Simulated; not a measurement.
# CuF, PBEsol: a self-consistent calculation at fixed positions

Program: an electronic-structure code (development build), plane waves with its own PAW datasets. The cell is a slab in vacuum. It was generated, and needn't be a real material.

## Input

Lengths are in Å, energies in eV and positions fractional. Keys for the starting density, mixing and convergence are left out.

```yaml
crystal:
  lattice:
    - [3.067287, 0.0, 0.0]
    - [-1.337071, 2.656122, 0.0]
    - [0.0, 0.0, 14.034834]
  atoms:
    - { symbol: Cu, position: [0.865977, 0.123119, 0.067105] }
    - { symbol: F, position: [0.482171, 0.362404, 0.113003] }
kpoints:
  mp_grid: { grid: [7, 7, 1], shift: [0.5, 0.0, 0.0] }
magnetization:
  spin_polarized: false
scf:
  occupations: { method: gaussian, width: 0.0434 }
  lower_state_search: "off"
hamiltonian:
  pseudopotentials: { kind: paw }
  xc: pbesol
basis:
  ecutwfc: 420
```

## Result

- Free energy: -7387.1780 eV per cell, -3693.5890 eV per atom (its zero depends on the PAW datasets)
- Energy extrapolated to zero smearing: -7387.1780 eV per cell
- Valence electrons: 26
- k-points at the start of the run: 25
- Spin: not polarised

Electrons near each atom are the smooth valence density's integral over a sphere (radii in Å: Cu 1.40, F 0.96). The spheres may overlap, only waves up to 11 Å⁻¹ are summed, and the values aren't ionic charges.

| Atom | Electrons |
|---|---|
| Cu 1 | 19.26 |
| F 2 | 6.80 |

Long-wave Fourier components of the smooth valence density, as its integral over the cell times exp(-iG·r), in electrons:

| h k l | d, Å | Re | Im |
|---|---|---|---|
| 0 0 1 | 14.035 | 22.3 | -12.2 |
| 0 0 2 | 7.017 | 12.9 | -20.0 |
| 0 0 3 | 4.678 | 1.70 | -21.3 |
| 0 0 4 | 3.509 | -7.30 | -17.1 |
| 0 0 5 | 2.807 | -12.0 | -10.1 |
| 1 0 0 | 2.740 | 4.19 | 9.84 |
| 1 0 1 | 2.689 | 8.44 | 8.53 |
| 1 0 -1 | 2.689 | 0.74 | 9.46 |
| 0 1 0 | 2.656 | 6.50 | -13.4 |
| 0 1 1 | 2.610 | 0.02 | -13.4 |
| 0 1 -1 | 2.610 | 12.8 | -9.68 |
| 1 -1 0 | 2.570 | 2.97 | 10.1 |
| 1 0 2 | 2.552 | 12.2 | 4.73 |
| 1 0 -2 | 2.552 | -1.70 | 8.48 |

This state isn't known to be the ground state.
